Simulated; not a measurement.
# FeSnAg2S4, PBEsol: a self-consistent calculation at fixed positions

Program: an electronic-structure code (development build), plane waves with its own PAW datasets. The cell is a slab in vacuum. It was generated, and needn't be a real material.

## Input

Lengths are in Å, energies in eV and positions fractional. Keys for the starting density, mixing and convergence are left out.

```yaml
crystal:
  lattice:
    - [5.750713, 0.0, 0.0]
    - [0.012266, 5.748576, 0.0]
    - [0.0, 0.0, 21.52054661]
  atoms:
    - { symbol: Fe, position: [0.226729, 0.212157, 0.47391706], spin: 4.0 }
    - { symbol: Sn, position: [0.723306, 0.693967, 0.4766568] }
    - { symbol: Ag, position: [0.706476, 0.206635, 0.59346492] }
    - { symbol: Ag, position: [0.229517, 0.685098, 0.60502862] }
    - { symbol: S, position: [0.435106, 0.464882, 0.39497138] }
    - { symbol: S, position: [0.947838, 0.467061, 0.55199443] }
    - { symbol: S, position: [0.90867, 0.939876, 0.40685153] }
    - { symbol: S, position: [0.474047, 0.941243, 0.53871711] }
kpoints:
  mp_grid: { grid: [3, 3, 1], shift: [0.5, 0.5, 0.0] }
magnetization:
  spin_polarized: true
scf:
  occupations: { method: fermi_dirac }
hamiltonian:
  pseudopotentials: { kind: paw }
  xc: pbesol
efield:
  axis: 3
  dipole_correction: true
basis:
  ecutwfc: 420
```

## Result

- Free energy: -28979.4011 eV per cell, -3622.4251 eV per atom (its zero depends on the PAW datasets)
- Energy extrapolated to zero smearing: -28979.3352 eV per cell
- Valence electrons: 92
- k-points at the start of the run: 5
- Spin: collinear
- Total spin moment of the cell: about 4.0 μB

Electrons near each atom are the smooth valence density's integral over a sphere (radii in Å: Fe 1.40, Sn 1.40, Ag 1.40, S 1.32). The spheres may overlap, only waves up to 11 Å⁻¹ are summed, and the values aren't ionic charges. The spin moments are the program's own, from other spheres that don't overlap.

| Atom | Electrons | Spin moment, μB |
|---|---|---|
| Fe 1 | 14.83 | 3.39 |
| Sn 2 | 12.31 | -0.01 |
| Ag 3 | 18.18 | 0.01 |
| Ag 4 | 18.01 | 0.00 |
| S 5 | 4.99 | 0.17 |
| S 6 | 5.50 | 0.02 |
| S 7 | 5.16 | 0.08 |
| S 8 | 5.42 | 0.02 |

Long-wave Fourier components of the smooth valence density, as its integral over the cell times exp(-iG·r), in electrons:

| h k l | d, Å | Re | Im |
|---|---|---|---|
| 0 0 1 | 21.520 | -80.7 | 13.7 |
| 0 0 2 | 10.760 | 51.9 | -21.1 |
| 0 0 3 | 7.173 | -17.7 | 18.9 |
| 1 0 0 | 5.751 | -2.81 | -1.62 |
| 0 1 0 | 5.749 | -3.20 | -2.18 |
| 1 0 1 | 5.556 | 2.91 | 0.50 |
| 1 0 -1 | 5.556 | 1.75 | 1.37 |
| 0 1 1 | 5.554 | 1.28 | 1.18 |
| 0 1 -1 | 5.554 | 3.07 | 4.35 |
| 0 0 4 | 5.380 | -9.01 | -7.61 |
| 1 0 2 | 5.072 | -1.06 | 1.60 |
| 1 0 -2 | 5.072 | -1.22 | -0.56 |
| 0 1 2 | 5.070 | 1.23 | -1.49 |
| 0 1 -2 | 5.070 | -0.64 | -6.51 |

This state isn't known to be the ground state.
